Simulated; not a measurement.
# YbGa2Au2, a composed functional: a self-consistent calculation at fixed positions

Program: an electronic-structure code (development build), plane waves with its own PAW datasets. The cell is a known structure type with other elements put in, then strained and with its atoms displaced. It was generated, and needn't be a real material.

## Input

Lengths are in Å, energies in eV and positions fractional. Keys for the starting density, mixing and convergence are left out.

```yaml
crystal:
  lattice:
    - [0.027345, 4.442602, -0.020377]
    - [4.430142, 0.027345, -0.009677]
    - [2.240038, 2.258758, -5.201812]
  atoms:
    - { symbol: Yb, position: [0.004361, 0.981432, 0.024423] }
    - { symbol: Ga, position: [0.378851, 0.383078, 0.236348] }
    - { symbol: Ga, position: [0.603601, 0.605659, 0.762689] }
    - { symbol: Au, position: [0.771365, 0.266807, 0.492505] }
    - { symbol: Au, position: [0.231818, 0.761317, 0.498938] }
kpoints:
  mp_grid: { grid: [5, 5, 4], shift: [0.0, 0.0, 0.5] }
magnetization:
  spin_polarized: false
scf:
  occupations: { method: fermi_dirac, width: 0.0534 }
  lower_state_search: "off"
hamiltonian:
  pseudopotentials: { kind: paw }
  xc: { exchange: { rpw86: 0.35, slater: 0.65 }, correlation: pbe }
basis:
  ecutwfc: 420
```

## Result

- Free energy: -46924.1089 eV per cell, -9384.8218 eV per atom (its zero depends on the PAW datasets)
- Energy extrapolated to zero smearing: -46924.0864 eV per cell
- Valence electrons: 88
- k-points at the start of the run: 50
- Spin: not polarised

Electrons near each atom are the smooth valence density's integral over a sphere (radii in Å: Yb 1.40, Ga 1.40, Au 1.40). The spheres may overlap, only waves up to 11 Å⁻¹ are summed, and the values aren't ionic charges.

| Atom | Electrons |
|---|---|
| Yb 1 | 21.92 |
| Ga 2 | 12.25 |
| Ga 3 | 12.19 |
| Au 4 | 17.91 |
| Au 5 | 17.91 |

Long-wave Fourier components of the smooth valence density, as its integral over the cell times exp(-iG·r), in electrons:

| h k l | d, Å | Re | Im |
|---|---|---|---|
| 0 0 1 | 5.187 | -9.72 | -4.02 |
| 1 0 1 | 4.097 | 0.90 | -4.36 |
| 0 1 1 | 4.080 | 4.19 | -1.26 |
| 1 0 0 | 4.070 | 6.69 | -1.44 |
| 0 1 0 | 4.068 | 2.39 | 1.70 |
| 1 1 1 | 3.156 | 11.2 | 2.40 |
| 1 -1 0 | 3.118 | 11.1 | -3.94 |
| 1 0 2 | 2.741 | 27.4 | -4.34 |
| 0 1 2 | 2.731 | 26.7 | -2.48 |
| 0 1 -1 | 2.720 | 25.5 | 4.36 |
| 1 0 -1 | 2.717 | 22.2 | 2.58 |
| 1 1 2 | 2.708 | 36.0 | -4.27 |
| 1 1 0 | 2.685 | 38.6 | -0.44 |
| 1 -1 1 | 2.676 | 36.7 | -2.24 |

This state isn't known to be the ground state.
